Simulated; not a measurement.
# AlTiCu2, PBE: a self-consistent calculation at fixed positions

Program: an electronic-structure code (development build), plane waves with its own PAW datasets. The cell matches entry 1541231 of the Crystallography Open Database, at 0.990 times its volume per atom.

## Input

Lengths are in Å, energies in eV and positions fractional. Keys for the starting density, mixing and convergence are left out.

```yaml
crystal:
  lattice:
    - [0.0, 3.002144, 3.002144]
    - [3.002144, 0.0, 3.002144]
    - [3.002144, 3.002144, 0.0]
  atoms:
    - { symbol: Al, position: [0.0, 0.0, 0.0] }
    - { symbol: Ti, position: [0.5, 0.5, 0.5] }
    - { symbol: Cu, position: [0.25, 0.25, 0.25] }
    - { symbol: Cu, position: [0.75, 0.75, 0.75] }
kpoints:
  mp_grid: { grid: [5, 5, 5], shift: [0.0, 0.0, 0.0] }
magnetization:
  spin_polarized: false
scf:
  occupations: { method: cold, width: 0.0141 }
  lower_state_search: "off"
hamiltonian:
  pseudopotentials: { kind: paw }
  xc: pbe
basis:
  ecutwfc: 420
```

## Result

- Free energy: -16288.7596 eV per cell, -4072.1899 eV per atom (its zero depends on the PAW datasets)
- Energy extrapolated to zero smearing: -16288.7595 eV per cell
- Valence electrons: 53
- k-points at the start of the run: 10
- Spin: not polarised

Electrons near each atom are the smooth valence density's integral over a sphere (radii in Å: Al 1.40, Ti 1.40, Cu 1.40). The spheres may overlap, only waves up to 11 Å⁻¹ are summed, and the values aren't ionic charges.

| Atom | Electrons |
|---|---|
| Al 1 | 2.42 |
| Ti 2 | 11.08 |
| Cu 3 | 18.87 |
| Cu 4 | 18.87 |

Long-wave Fourier components of the smooth valence density, as its integral over the cell times exp(-iG·r), in electrons:

| h k l | d, Å | Re | Im |
|---|---|---|---|
| 0 0 1 | 3.467 | -7.23 | 0.00 |
| 0 1 0 | 3.467 | -7.23 | 0.00 |
| 1 0 0 | 3.467 | -7.23 | 0.00 |
| 1 1 1 | 3.467 | -7.23 | 0.00 |
| 0 1 1 | 3.002 | -21.3 | 0.00 |
| 1 0 1 | 3.002 | -21.3 | 0.00 |
| 1 1 0 | 3.002 | -21.3 | 0.00 |
| 0 1 -1 | 2.123 | 28.7 | 0.00 |
| 1 0 -1 | 2.123 | 28.7 | 0.00 |
| 1 1 2 | 2.123 | 28.7 | 0.00 |
| 1 2 1 | 2.123 | 28.7 | 0.00 |
| 1 -1 0 | 2.123 | 28.7 | 0.00 |
| 2 1 1 | 2.123 | 28.7 | 0.00 |
| 0 1 2 | 1.810 | -4.38 | 0.00 |

This state isn't known to be the ground state.
